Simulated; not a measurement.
# Al4Si, PBE: a self-consistent calculation at fixed positions

Program: an electronic-structure code (development build), plane waves with its own PAW datasets. The system is an isolated atom, molecule or cluster in a periodic box.

## Input

Lengths are in Å, energies in eV and positions fractional. Keys for the starting density, mixing and convergence are left out.

```yaml
crystal:
  lattice:
    - [13.327176, 0.0, 0.0]
    - [0.0, 13.327176, 0.0]
    - [0.0, 0.0, 13.327176]
  atoms:
    - { symbol: Al, position: [0.346497337, 0.411339803, 0.548293116] }
    - { symbol: Al, position: [0.653564076, 0.411339803, 0.548293116] }
    - { symbol: Si, position: [0.5, 0.5, 0.5] }
    - { symbol: Al, position: [0.5, 0.5, 0.687229985] }
    - { symbol: Al, position: [0.500030707, 0.677267209, 0.548293116] }
kpoints:
  mp_grid: { grid: [1, 1, 1], shift: [0.0, 0.0, 0.0] }
magnetization:
  spin_polarized: false
scf:
  occupations: { method: gaussian, width: 0.0747 }
  lower_state_search: "off"
hamiltonian:
  pseudopotentials: { kind: paw }
  xc: pbe
basis:
  ecutwfc: 420
```

## Result

- Free energy: -2776.8213 eV per cell, -555.3643 eV per atom (its zero depends on the PAW datasets)
- Energy extrapolated to zero smearing: -2776.8212 eV per cell
- Valence electrons: 16
- k-points at the start of the run: 1
- Spin: not polarised

Electrons near each atom are the smooth valence density's integral over a sphere (radii in Å: Al 1.40, Si 1.40). The spheres may overlap, only waves up to 11 Å⁻¹ are summed, and the values aren't ionic charges.

| Atom | Electrons |
|---|---|
| Al 1 | 1.73 |
| Al 2 | 1.73 |
| Si 3 | 3.43 |
| Al 4 | 1.79 |
| Al 5 | 1.73 |

Long-wave Fourier components of the smooth valence density, as its integral over the cell times exp(-iG·r), in electrons:

| h k l | d, Å | Re | Im |
|---|---|---|---|
| 0 0 1 | 13.327 | -12.6 | 4.98 |
| 0 1 0 | 13.327 | -12.4 | -0.47 |
| 1 0 0 | 13.327 | -12.4 | 0.00 |
| 0 1 1 | 9.424 | 9.67 | -3.47 |
| 0 1 -1 | 9.424 | 9.40 | 4.29 |
| 1 0 1 | 9.424 | 9.54 | -3.88 |
| 1 0 -1 | 9.424 | 9.54 | 3.88 |
| 1 1 0 | 9.424 | 9.60 | -0.79 |
| 1 -1 0 | 9.424 | 9.60 | 0.79 |
| 1 1 1 | 7.694 | -7.00 | 3.73 |
| 1 1 -1 | 7.694 | -7.47 | -2.35 |
| 1 -1 1 | 7.694 | -7.47 | 2.36 |
| 1 -1 -1 | 7.694 | -7.00 | -3.73 |
| 0 0 2 | 6.664 | 6.88 | -5.02 |

This state isn't known to be the ground state.
